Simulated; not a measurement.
# HBr, r2SCAN: a self-consistent calculation at fixed positions

Program: an electronic-structure code (development build), plane waves with its own PAW datasets. The cell matches entry 1010385 of the Crystallography Open Database, at 0.972 times its volume per atom.

## Input

Lengths are in Å, energies in eV and positions fractional. Keys for the starting density, mixing and convergence are left out.

```yaml
crystal:
  lattice:
    - [0.0, 2.853139, 2.853139]
    - [2.853139, 0.0, 2.853139]
    - [2.853139, 2.853139, 0.0]
  atoms:
    - { symbol: H, position: [0.0, 0.0, 0.0] }
    - { symbol: Br, position: [0.5, 0.5, 0.5] }
kpoints:
  mp_grid: { grid: [6, 6, 6], shift: [0.0, 0.0, 0.0] }
magnetization:
  spin_polarized: false
scf:
  occupations: { method: fermi_dirac }
  lower_state_search: "off"
hamiltonian:
  pseudopotentials: { kind: paw }
  xc: r2scan
basis:
  ecutwfc: 500
```

## Result

- Free energy: -2806.2726 eV per cell, -1403.1363 eV per atom (its zero depends on the PAW datasets)
- Energy extrapolated to zero smearing: -2806.2629 eV per cell
- Valence electrons: 8
- k-points at the start of the run: 16
- Spin: not polarised

Electrons near each atom are the smooth valence density's integral over a sphere (radii in Å: H 0.66, Br 1.40). The spheres may overlap, only waves up to 11 Å⁻¹ are summed, and the values aren't ionic charges.

| Atom | Electrons |
|---|---|
| H 1 | 0.31 |
| Br 2 | 5.80 |

Long-wave Fourier components of the smooth valence density, as its integral over the cell times exp(-iG·r), in electrons:

| h k l | d, Å | Re | Im |
|---|---|---|---|
| 0 0 1 | 3.295 | -2.79 | 0.00 |
| 0 1 0 | 3.295 | -2.79 | 0.00 |
| 1 0 0 | 3.295 | -2.79 | 0.00 |
| 1 1 1 | 3.295 | -2.79 | 0.00 |
| 0 1 1 | 2.853 | 2.92 | 0.00 |
| 1 0 1 | 2.853 | 2.92 | 0.00 |
| 1 1 0 | 2.853 | 2.92 | 0.00 |
| 0 1 -1 | 2.018 | 1.01 | 0.00 |
| 1 0 -1 | 2.018 | 1.01 | 0.00 |
| 1 1 2 | 2.018 | 1.01 | 0.00 |
| 1 2 1 | 2.018 | 1.01 | 0.00 |
| 1 -1 0 | 2.018 | 1.01 | 0.00 |
| 2 1 1 | 2.018 | 1.01 | 0.00 |
| 0 1 2 | 1.720 | -0.06 | 0.00 |

This state isn't known to be the ground state.
